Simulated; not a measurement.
# Si4Cu4Tb3, r2SCAN: a self-consistent calculation at fixed positions

Program: an electronic-structure code (development build), plane waves with its own PAW datasets. The cell is strained, with displaced atoms. It was generated, and needn't be a real material.

## Input

Lengths are in Å, energies in eV and positions fractional. Keys for the starting density, mixing and convergence are left out.

```yaml
crystal:
  lattice:
    - [0.003987, 0.105027, 4.037821]
    - [0.019123, -6.984317, -0.16627]
    - [6.742021, 3.419595, -1.929158]
  atoms:
    - { symbol: Si, position: [0.214384, 0.706752, 0.428931] }
    - { symbol: Si, position: [0.778982, 0.279825, 0.565977] }
    - { symbol: Cu, position: [0.328174, 0.148758, 0.659791] }
    - { symbol: Cu, position: [0.652486, 0.844496, 0.331031] }
    - { symbol: Cu, position: [0.339684, 0.511127, 0.656457] }
    - { symbol: Cu, position: [0.668791, 0.491164, 0.339367] }
    - { symbol: Si, position: [0.50026, 0.838531, 0.003139] }
    - { symbol: Si, position: [0.497032, 0.16056, 0.999877] }
    - { symbol: Tb, position: [0.120364, 0.119075, 0.244402] }
    - { symbol: Tb, position: [0.88244, 0.883972, 0.761508] }
    - { symbol: Tb, position: [0.009425, 0.506523, 0.005533] }
kpoints:
  mp_grid: { grid: [5, 3, 3], shift: [0.5, 0.0, 0.0] }
magnetization:
  spin_polarized: false
scf:
  occupations: { method: fermi_dirac }
  lower_state_search: standard
hamiltonian:
  pseudopotentials: { kind: paw }
  xc: r2scan
basis:
  ecutwfc: 500
```

## Result

- Free energy: -58940.7328 eV per cell, -5358.2484 eV per atom (its zero depends on the PAW datasets)
- Energy extrapolated to zero smearing: -58940.5693 eV per cell
- Valence electrons: 149
- k-points at the start of the run: 23
- Spin: not polarised

Electrons near each atom are the smooth valence density's integral over a sphere (radii in Å: Si 1.40, Cu 1.40, Tb 1.40). The spheres may overlap, only waves up to 11 Å⁻¹ are summed, and the values aren't ionic charges.

| Atom | Electrons |
|---|---|
| Si 1 | 3.47 |
| Si 2 | 3.44 |
| Cu 3 | 18.67 |
| Cu 4 | 18.71 |
| Cu 5 | 18.66 |
| Cu 6 | 18.70 |
| Si 7 | 3.71 |
| Si 8 | 3.70 |
| Tb 9 | 16.95 |
| Tb 10 | 16.95 |
| Tb 11 | 16.79 |

Long-wave Fourier components of the smooth valence density, as its integral over the cell times exp(-iG·r), in electrons:

| h k l | d, Å | Re | Im |
|---|---|---|---|
| 0 0 1 | 6.753 | -18.6 | -1.56 |
| 0 1 0 | 6.214 | -5.08 | 1.08 |
| 0 1 -1 | 6.185 | -5.21 | 0.17 |
| 1 0 0 | 3.868 | -2.52 | -1.61 |
| 1 0 -1 | 3.863 | 1.34 | -0.11 |
| 0 1 1 | 3.793 | 2.35 | 2.38 |
| 0 1 -2 | 3.773 | -1.87 | -1.72 |
| 1 -1 0 | 3.570 | 34.5 | 0.53 |
| 0 2 -1 | 3.489 | 0.58 | -0.14 |
| 1 1 -1 | 3.420 | 34.0 | 0.84 |
| 0 0 2 | 3.377 | -34.8 | -1.11 |
| 1 -1 -1 | 3.158 | -24.3 | -1.09 |
| 1 -1 1 | 3.155 | -22.1 | 2.02 |
| 0 2 0 | 3.107 | 30.2 | -2.08 |

This state isn't known to be the ground state.
